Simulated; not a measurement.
# CeAg, r2SCAN: a self-consistent calculation at fixed positions

Program: an electronic-structure code (development build), plane waves with its own PAW datasets. The cell is a known structure type with other elements put in, then strained and with its atoms displaced. It was generated, and needn't be a real material.

## Input

Lengths are in Å, energies in eV and positions fractional. Keys for the starting density, mixing and convergence are left out.

```yaml
crystal:
  lattice:
    - [3.646429, -0.02002, -0.021757]
    - [-0.02002, 3.609555, 0.013946]
    - [-0.021757, 0.013946, 3.595948]
  atoms:
    - { symbol: Ce, position: [0.98439, 0.97446, 0.022806] }
    - { symbol: Ag, position: [0.531856, 0.464541, 0.490437] }
kpoints:
  mp_grid: { grid: [5, 5, 5], shift: [0.5, 0.0, 0.5] }
magnetization:
  spin_polarized: false
scf:
  occupations: { method: fermi_dirac }
  lower_state_search: "off"
hamiltonian:
  pseudopotentials: { kind: paw }
  xc: r2scan
basis:
  ecutwfc: 500
```

## Result

- Free energy: -14193.5749 eV per cell, -7096.7875 eV per atom (its zero depends on the PAW datasets)
- Energy extrapolated to zero smearing: -14193.4732 eV per cell
- Valence electrons: 31
- k-points at the start of the run: 63
- Spin: not polarised

Electrons near each atom are the smooth valence density's integral over a sphere (radii in Å: Ce 1.40, Ag 1.40). The spheres may overlap, only waves up to 11 Å⁻¹ are summed, and the values aren't ionic charges.

| Atom | Electrons |
|---|---|
| Ce 1 | 9.37 |
| Ag 2 | 18.25 |

Long-wave Fourier components of the smooth valence density, as its integral over the cell times exp(-iG·r), in electrons:

| h k l | d, Å | Re | Im |
|---|---|---|---|
| 1 0 0 | 3.646 | -8.04 | 3.45 |
| 0 1 0 | 3.609 | -8.03 | -2.20 |
| 0 0 1 | 3.596 | -8.34 | -1.71 |
| 1 -1 0 | 2.579 | 13.5 | -4.78 |
| 1 0 -1 | 2.576 | 14.0 | -2.07 |
| 0 1 1 | 2.557 | 13.9 | 3.14 |
| 1 1 0 | 2.551 | 14.2 | 1.08 |
| 1 0 1 | 2.545 | 14.1 | -1.68 |
| 0 1 -1 | 2.538 | 13.9 | 2.74 |
| 1 -1 -1 | 2.110 | -5.87 | 4.30 |
| 1 1 -1 | 2.083 | -6.97 | 1.08 |
| 1 -1 1 | 2.082 | -6.30 | 2.71 |
| 1 1 1 | 2.078 | -6.80 | -0.50 |
| 2 0 0 | 1.823 | 7.48 | -2.67 |

This state isn't known to be the ground state.
